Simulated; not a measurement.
# HoS2, HSE06: a self-consistent calculation at fixed positions

Program: an electronic-structure code (development build), plane waves with its own PAW datasets. The cell is a known structure type with other elements put in, at an estimated volume. It was generated, and needn't be a real material.

## Input

Lengths are in Å, energies in eV and positions fractional. Keys for the starting density, mixing and convergence are left out.

```yaml
crystal:
  lattice:
    - [0.0, 3.127752, 3.127752]
    - [3.127752, 0.0, 3.127752]
    - [3.127752, 3.127752, 0.0]
  atoms:
    - { symbol: Ho, position: [0.0, 0.0, 0.0] }
    - { symbol: S, position: [0.25, 0.25, 0.25] }
    - { symbol: S, position: [0.75, 0.75, 0.75] }
kpoints:
  mp_grid: { grid: [3, 3, 3], shift: [0, 0, 0] }
magnetization:
  spin_polarized: false
scf:
  occupations: { method: cold, width: 0.0139 }
hamiltonian:
  pseudopotentials: { kind: paw }
  xc: hse06
basis:
  ecutwfc: 420
```

## Result

The hybrid ran on the mesh above. Its free energy and density were then corrected to a 5×5×5 mesh, by adding the change that a PBE run showed between the two meshes.

- Free energy: -13123.8871 eV per cell, -4374.6290 eV per atom (its zero depends on the PAW datasets)
- Valence electrons: 33
- Spin: not polarised

Electrons near each atom are the smooth valence density's integral over a sphere (radii in Å: Ho 1.40, S 1.32). The spheres may overlap, only waves up to 11 Å⁻¹ are summed, and the values aren't ionic charges.

| Atom | Electrons |
|---|---|
| Ho 1 | 18.91 |
| S 2 | 5.39 |
| S 3 | 5.39 |

Long-wave Fourier components of the smooth valence density, as its integral over the cell times exp(-iG·r), in electrons:

| h k l | d, Å | Re | Im |
|---|---|---|---|
| 0 0 1 | 3.612 | 15.0 | 0.00 |
| 0 1 0 | 3.612 | 15.0 | 0.00 |
| 1 0 0 | 3.612 | 15.1 | 0.00 |
| 1 1 1 | 3.612 | 15.1 | 0.00 |
| 0 1 1 | 3.128 | 8.15 | 0.00 |
| 1 0 1 | 3.128 | 8.10 | 0.00 |
| 1 1 0 | 3.128 | 8.10 | 0.00 |
| 0 1 -1 | 2.212 | 12.8 | 0.00 |
| 1 0 -1 | 2.212 | 12.9 | 0.00 |
| 1 1 2 | 2.212 | 12.9 | 0.00 |
| 1 -1 0 | 2.212 | 12.8 | 0.00 |
| 1 2 1 | 2.212 | 12.8 | 0.00 |
| 2 1 1 | 2.212 | 12.9 | 0.00 |
| 0 1 2 | 1.886 | 8.58 | 0.00 |

A later search on this cell and these settings reached a state 219 meV per atom lower, so the state above isn't the ground state.
